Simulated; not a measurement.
# MoCu5, LDA: a self-consistent calculation at fixed positions

Program: an electronic-structure code (development build), plane waves with its own PAW datasets. The cell is a known structure type with other elements put in, then strained and with its atoms displaced. It was generated, and needn't be a real material.

## Input

Lengths are in Å, energies in eV and positions fractional. Keys for the starting density, mixing and convergence are left out.

```yaml
crystal:
  lattice:
    - [2.423929, 4.223225, -0.006876]
    - [-2.41327, 4.217071, -0.017818]
    - [0.00884, -0.011517, 3.924178]
  atoms:
    - { symbol: Mo, position: [0.929672, 0.031846, 0.9341] }
    - { symbol: Cu, position: [0.360531, 0.352016, 0.023793] }
    - { symbol: Cu, position: [0.655761, 0.688656, 0.031853] }
    - { symbol: Cu, position: [0.520189, 0.464553, 0.479028] }
    - { symbol: Cu, position: [0.490667, 0.990676, 0.505703] }
    - { symbol: Cu, position: [0.978995, 0.547339, 0.514429] }
kpoints:
  mp_grid: { grid: [4, 4, 5], shift: [0.0, 0.0, 0.0] }
magnetization:
  spin_polarized: false
scf:
  occupations: { method: fermi_dirac }
  lower_state_search: "off"
hamiltonian:
  pseudopotentials: { kind: paw }
  xc: lda
basis:
  ecutwfc: 420
```

## Result

- Free energy: -37617.8525 eV per cell, -6269.6421 eV per atom (its zero depends on the PAW datasets)
- Energy extrapolated to zero smearing: -37617.7626 eV per cell
- Valence electrons: 109
- k-points at the start of the run: 42
- Spin: not polarised

Electrons near each atom are the smooth valence density's integral over a sphere (radii in Å: Mo 1.40, Cu 1.40). The spheres may overlap, only waves up to 11 Å⁻¹ are summed, and the values aren't ionic charges.

| Atom | Electrons |
|---|---|
| Mo 1 | 12.34 |
| Cu 2 | 19.13 |
| Cu 3 | 19.04 |
| Cu 4 | 19.14 |
| Cu 5 | 19.02 |
| Cu 6 | 18.93 |

Long-wave Fourier components of the smooth valence density, as its integral over the cell times exp(-iG·r), in electrons:

| h k l | d, Å | Re | Im |
|---|---|---|---|
| 1 1 0 | 4.220 | -19.4 | 7.18 |
| 1 0 0 | 4.201 | -27.0 | 8.66 |
| 0 1 0 | 4.192 | -21.4 | 2.20 |
| 0 0 1 | 3.924 | -7.62 | -1.83 |
| 1 1 -1 | 2.882 | 10.5 | 0.46 |
| 0 1 -1 | 2.875 | 5.29 | -7.89 |
| 1 0 1 | 2.869 | 2.87 | 9.04 |
| 1 0 -1 | 2.866 | 3.78 | -7.38 |
| 1 1 1 | 2.865 | 8.45 | 2.97 |
| 0 1 1 | 2.855 | 6.61 | 4.73 |
| 2 1 0 | 2.435 | 16.0 | 1.03 |
| 1 2 0 | 2.429 | 17.0 | -19.7 |
| 1 -1 0 | 2.419 | 17.7 | -4.38 |
| 2 2 0 | 2.110 | 23.5 | 9.01 |

This state isn't known to be the ground state.
